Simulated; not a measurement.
# Hg2In4S7, a composed functional: a self-consistent calculation at fixed positions

Program: an electronic-structure code (development build), plane waves with its own PAW datasets. The cell is a crystal's, with a point defect. It was generated, and needn't be a real material.

## Input

Lengths are in Å, energies in eV and positions fractional. Keys for the starting density, mixing and convergence are left out.

```yaml
crystal:
  lattice:
    - [0.0134, 5.43481, 5.455923]
    - [5.477457, -0.008631, 5.477954]
    - [5.458177, 5.437561, 0.010649]
  atoms:
    - { symbol: Hg, position: [0.007467, 0.995339, 0.994731] }
    - { symbol: Hg, position: [0.259741, 0.252891, 0.238606] }
    - { symbol: In, position: [0.570981, 0.647942, 0.654572] }
    - { symbol: In, position: [0.091602, 0.624849, 0.618405] }
    - { symbol: In, position: [0.601308, 0.637425, 0.146304] }
    - { symbol: In, position: [0.597887, 0.127424, 0.626243] }
    - { symbol: S, position: [0.413974, 0.393036, 0.338004] }
    - { symbol: S, position: [0.390419, 0.88322, 0.866062] }
    - { symbol: S, position: [0.833299, 0.431986, 0.874512] }
    - { symbol: S, position: [0.849674, 0.41797, 0.366773] }
    - { symbol: S, position: [0.822623, 0.884373, 0.865118] }
    - { symbol: S, position: [0.355888, 0.83559, 0.41812] }
    - { symbol: S, position: [0.885555, 0.873964, 0.392461] }
kpoints:
  mp_grid: { grid: [3, 3, 3], shift: [0.0, 0.0, 0.0] }
magnetization:
  spin_polarized: false
scf:
  occupations: { method: fermi_dirac }
  lower_state_search: "off"
hamiltonian:
  pseudopotentials: { kind: paw }
  xc:
    exchange: { pbe: { weight: 1.0, kappa: 1.022, mu: 0.1523 } }
    correlation: pbesol
basis:
  ecutwfc: 420
```

## Result

- Free energy: -55897.3103 eV per cell, -4299.7931 eV per atom (its zero depends on the PAW datasets)
- Energy extrapolated to zero smearing: -55897.2599 eV per cell
- Valence electrons: 134
- k-points at the start of the run: 14
- Spin: not polarised

Electrons near each atom are the smooth valence density's integral over a sphere (radii in Å: Hg 1.40, In 1.40, S 1.32). The spheres may overlap, only waves up to 11 Å⁻¹ are summed, and the values aren't ionic charges.

| Atom | Electrons |
|---|---|
| Hg 1 | 18.57 |
| Hg 2 | 18.55 |
| In 3 | 11.41 |
| In 4 | 11.48 |
| In 5 | 11.57 |
| In 6 | 11.41 |
| S 7 | 5.38 |
| S 8 | 5.46 |
| S 9 | 5.30 |
| S 10 | 5.23 |
| S 11 | 5.29 |
| S 12 | 5.33 |
| S 13 | 5.39 |

Long-wave Fourier components of the smooth valence density, as its integral over the cell times exp(-iG·r), in electrons:

| h k l | d, Å | Re | Im |
|---|---|---|---|
| 0 1 0 | 6.317 | 4.02 | 6.88 |
| 1 1 1 | 6.304 | 5.56 | -6.49 |
| 0 0 1 | 6.288 | -0.69 | -3.92 |
| 1 0 0 | 6.284 | -1.87 | -0.11 |
| 1 1 0 | 5.462 | -0.34 | -3.83 |
| 0 1 1 | 5.461 | -2.35 | 5.36 |
| 1 0 1 | 5.441 | -1.81 | 3.76 |
| 1 2 1 | 3.873 | 26.3 | -0.75 |
| 0 1 -1 | 3.858 | 33.5 | -6.09 |
| 1 -1 0 | 3.856 | 25.7 | -1.51 |
| 1 1 2 | 3.852 | 33.3 | 7.04 |
| 2 1 1 | 3.850 | 27.7 | -5.07 |
| 1 0 -1 | 3.850 | 31.2 | 0.52 |
| 1 2 0 | 3.300 | 25.3 | 28.5 |

This state isn't known to be the ground state.
